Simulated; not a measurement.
# La2Ni2ONP2, a composed functional: a self-consistent calculation at fixed positions

Program: an electronic-structure code (development build), plane waves with its own PAW datasets. The cell is a crystal's, with a point defect. It was generated, and needn't be a real material.

## Input

Lengths are in Å, energies in eV and positions fractional. Keys for the starting density, mixing and convergence are left out.

```yaml
crystal:
  lattice:
    - [4.254888, -0.105187, 0.051762]
    - [-0.105187, 4.06723, -0.054918]
    - [0.103624, -0.109941, 8.015578]
  atoms:
    - { symbol: La, position: [0.256187, 0.251451, 0.139753] }
    - { symbol: La, position: [0.765852, 0.761483, 0.847716] }
    - { symbol: Ni, position: [0.72843, 0.2743, 0.504446] }
    - { symbol: Ni, position: [0.248576, 0.76355, 0.521679] }
    - { symbol: O, position: [0.751758, 0.23883, 0.009601] }
    - { symbol: "N", position: [0.243183, 0.742656, 0.012022] }
    - { symbol: P, position: [0.243548, 0.265357, 0.617203] }
    - { symbol: P, position: [0.732956, 0.744557, 0.382086] }
kpoints:
  mp_grid: { grid: [4, 5, 3], shift: [0.0, 0.0, 0.5] }
magnetization:
  spin_polarized: false
scf:
  occupations: { method: fermi_dirac }
  lower_state_search: "off"
hamiltonian:
  pseudopotentials: { kind: paw }
  xc: { exchange: rpbe, correlation: pbe }
basis:
  ecutwfc: 420
```

## Result

- Free energy: -26689.3941 eV per cell, -3336.1743 eV per atom (its zero depends on the PAW datasets)
- Energy extrapolated to zero smearing: -26689.3391 eV per cell
- Valence electrons: 79
- k-points at the start of the run: 31
- Spin: not polarised

Electrons near each atom are the smooth valence density's integral over a sphere (radii in Å: La 1.40, Ni 1.38, O 0.95, N 1.02, P 1.39). The spheres may overlap, only waves up to 11 Å⁻¹ are summed, and the values aren't ionic charges.

| Atom | Electrons |
|---|---|
| La 1 | 8.46 |
| La 2 | 8.27 |
| Ni 3 | 17.92 |
| Ni 4 | 17.95 |
| O 5 | 5.70 |
| N 6 | 4.83 |
| P 7 | 4.86 |
| P 8 | 4.62 |

Long-wave Fourier components of the smooth valence density, as its integral over the cell times exp(-iG·r), in electrons:

| h k l | d, Å | Re | Im |
|---|---|---|---|
| 0 0 1 | 8.012 | -18.6 | 2.50 |
| 1 0 0 | 4.250 | -1.53 | 0.74 |
| 0 1 0 | 4.062 | -0.86 | -0.87 |
| 0 0 2 | 4.006 | 36.6 | -6.53 |
| 1 0 1 | 3.792 | -1.33 | 1.49 |
| 1 0 -1 | 3.717 | 6.08 | -0.17 |
| 0 1 -1 | 3.662 | 8.43 | -1.68 |
| 0 1 1 | 3.585 | -5.09 | -0.99 |
| 1 -1 0 | 3.013 | -23.0 | -4.66 |
| 1 0 2 | 2.951 | -15.4 | 1.14 |
| 0 1 -2 | 2.891 | 6.79 | -2.16 |
| 1 0 -2 | 2.881 | 11.6 | 0.56 |
| 1 1 0 | 2.866 | 23.8 | -0.01 |
| 1 -1 1 | 2.855 | 20.5 | 3.56 |

This state isn't known to be the ground state.
